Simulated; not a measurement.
# Mg2Bi2Cl2O4, PBE: a self-consistent calculation at fixed positions

Program: an electronic-structure code (development build), plane waves with its own PAW datasets. The cell is a known structure type with other elements put in, at an estimated volume. It was generated, and needn't be a real material.

## Input

Lengths are in Å, energies in eV and positions fractional. Keys for the starting density, mixing and convergence are left out.

```yaml
crystal:
  lattice:
    - [-5.333839, 0.0, 0.0]
    - [0.0, -5.284548, 0.0]
    - [2.666919, 0.0, 5.888835]
  atoms:
    - { symbol: Mg, position: [0.385, 0.75, 0.77] }
    - { symbol: Mg, position: [0.615, 0.25, 0.23] }
    - { symbol: Bi, position: [0.09, 0.75, 0.18] }
    - { symbol: Bi, position: [0.91, 0.25, 0.82] }
    - { symbol: Cl, position: [0.75, 0.75, 0.5] }
    - { symbol: Cl, position: [0.25, 0.25, 0.5] }
    - { symbol: O, position: [0.75, 0.0, 0.0] }
    - { symbol: O, position: [0.25, 0.5, 0.0] }
    - { symbol: O, position: [0.25, 0.0, 0.0] }
    - { symbol: O, position: [0.75, 0.5, 0.0] }
kpoints:
  mp_grid: { grid: [4, 4, 3], shift: [0.0, 0.5, 0.5] }
magnetization:
  spin_polarized: false
scf:
  occupations: { method: fermi_dirac }
  lower_state_search: "off"
hamiltonian:
  pseudopotentials: { kind: paw }
  xc: pbe
basis:
  ecutwfc: 420
```

## Result

- Free energy: -33074.2448 eV per cell, -3307.4245 eV per atom (its zero depends on the PAW datasets)
- Energy extrapolated to zero smearing: -33074.2448 eV per cell
- Valence electrons: 88
- k-points at the start of the run: 14
- Spin: not polarised

Electrons near each atom are the smooth valence density's integral over a sphere (radii in Å: Mg 1.40, Bi 1.40, Cl 1.28, O 0.95). The spheres may overlap, only waves up to 11 Å⁻¹ are summed, and the values aren't ionic charges.

| Atom | Electrons |
|---|---|
| Mg 1 | 8.71 |
| Mg 2 | 8.71 |
| Bi 3 | 12.97 |
| Bi 4 | 12.97 |
| Cl 5 | 6.21 |
| Cl 6 | 6.21 |
| O 7 | 5.70 |
| O 8 | 5.70 |
| O 9 | 5.70 |
| O 10 | 5.70 |

Long-wave Fourier components of the smooth valence density, as its integral over the cell times exp(-iG·r), in electrons:

| h k l | d, Å | Re | Im |
|---|---|---|---|
| 0 0 1 | 5.889 | 23.6 | 0.00 |
| 1 0 0 | 4.859 | 6.45 | 0.00 |
| 1 0 -1 | 4.859 | 6.45 | 0.00 |
| 0 1 1 | 3.933 | 2.60 | 0.00 |
| 0 1 -1 | 3.933 | -2.60 | 0.00 |
| 1 1 0 | 3.577 | 11.1 | 0.00 |
| 1 -1 0 | 3.577 | -11.1 | 0.00 |
| 1 1 -1 | 3.577 | -11.1 | 0.00 |
| 1 -1 -1 | 3.577 | 11.1 | 0.00 |
| 1 0 1 | 3.162 | 5.51 | 0.00 |
| 1 0 -2 | 3.162 | 5.51 | 0.00 |
| 0 0 2 | 2.944 | 1.37 | 0.00 |
| 1 1 1 | 2.713 | 31.1 | 0.00 |
| 1 1 -2 | 2.713 | -31.1 | 0.00 |

This state isn't known to be the ground state.
